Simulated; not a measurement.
# PrSb, r2SCAN: a self-consistent calculation at fixed positions

Program: an electronic-structure code (development build), plane waves with its own PAW datasets. The cell is a known structure type with other elements put in, at an estimated volume. It was generated, and needn't be a real material.

## Input

Lengths are in Å, energies in eV and positions fractional. Keys for the starting density, mixing and convergence are left out.

```yaml
crystal:
  lattice:
    - [0.0, 3.098977, 3.098977]
    - [3.098977, 0.0, 3.098977]
    - [3.098977, 3.098977, 0.0]
  atoms:
    - { symbol: Pr, position: [0.0, 0.0, 0.0] }
    - { symbol: Sb, position: [0.5, 0.5, 0.5] }
kpoints:
  mp_grid: { grid: [5, 5, 5], shift: [0.0, 0.0, 0.0] }
magnetization:
  spin_polarized: false
scf:
  occupations: { method: fermi_dirac }
  lower_state_search: "off"
hamiltonian:
  pseudopotentials: { kind: paw }
  xc: r2scan
basis:
  ecutwfc: 500
```

## Result

- Free energy: -13449.0641 eV per cell, -6724.5320 eV per atom (its zero depends on the PAW datasets)
- Energy extrapolated to zero smearing: -13448.8880 eV per cell
- Valence electrons: 28
- k-points at the start of the run: 10
- Spin: not polarised

Electrons near each atom are the smooth valence density's integral over a sphere (radii in Å: Pr 1.40, Sb 1.40). The spheres may overlap, only waves up to 11 Å⁻¹ are summed, and the values aren't ionic charges.

| Atom | Electrons |
|---|---|
| Pr 1 | 10.41 |
| Sb 2 | 13.38 |

Long-wave Fourier components of the smooth valence density, as its integral over the cell times exp(-iG·r), in electrons:

| h k l | d, Å | Re | Im |
|---|---|---|---|
| 0 0 1 | 3.578 | -3.32 | 0.00 |
| 0 1 0 | 3.578 | -3.32 | 0.00 |
| 1 0 0 | 3.578 | -3.32 | 0.00 |
| 1 1 1 | 3.578 | -3.32 | 0.00 |
| 0 1 1 | 3.099 | 15.0 | 0.00 |
| 1 0 1 | 3.099 | 15.0 | 0.00 |
| 1 1 0 | 3.099 | 15.0 | 0.00 |
| 0 1 -1 | 2.191 | 9.56 | 0.00 |
| 1 0 -1 | 2.191 | 9.56 | 0.00 |
| 1 -1 0 | 2.191 | 9.56 | 0.00 |
| 1 1 2 | 2.191 | 9.56 | 0.00 |
| 1 2 1 | 2.191 | 9.56 | 0.00 |
| 2 1 1 | 2.191 | 9.56 | 0.00 |
| 1 -1 1 | 1.869 | -3.36 | 0.00 |

A later search on this cell and these settings reached a state 21 meV per atom lower, so the state above isn't the ground state.
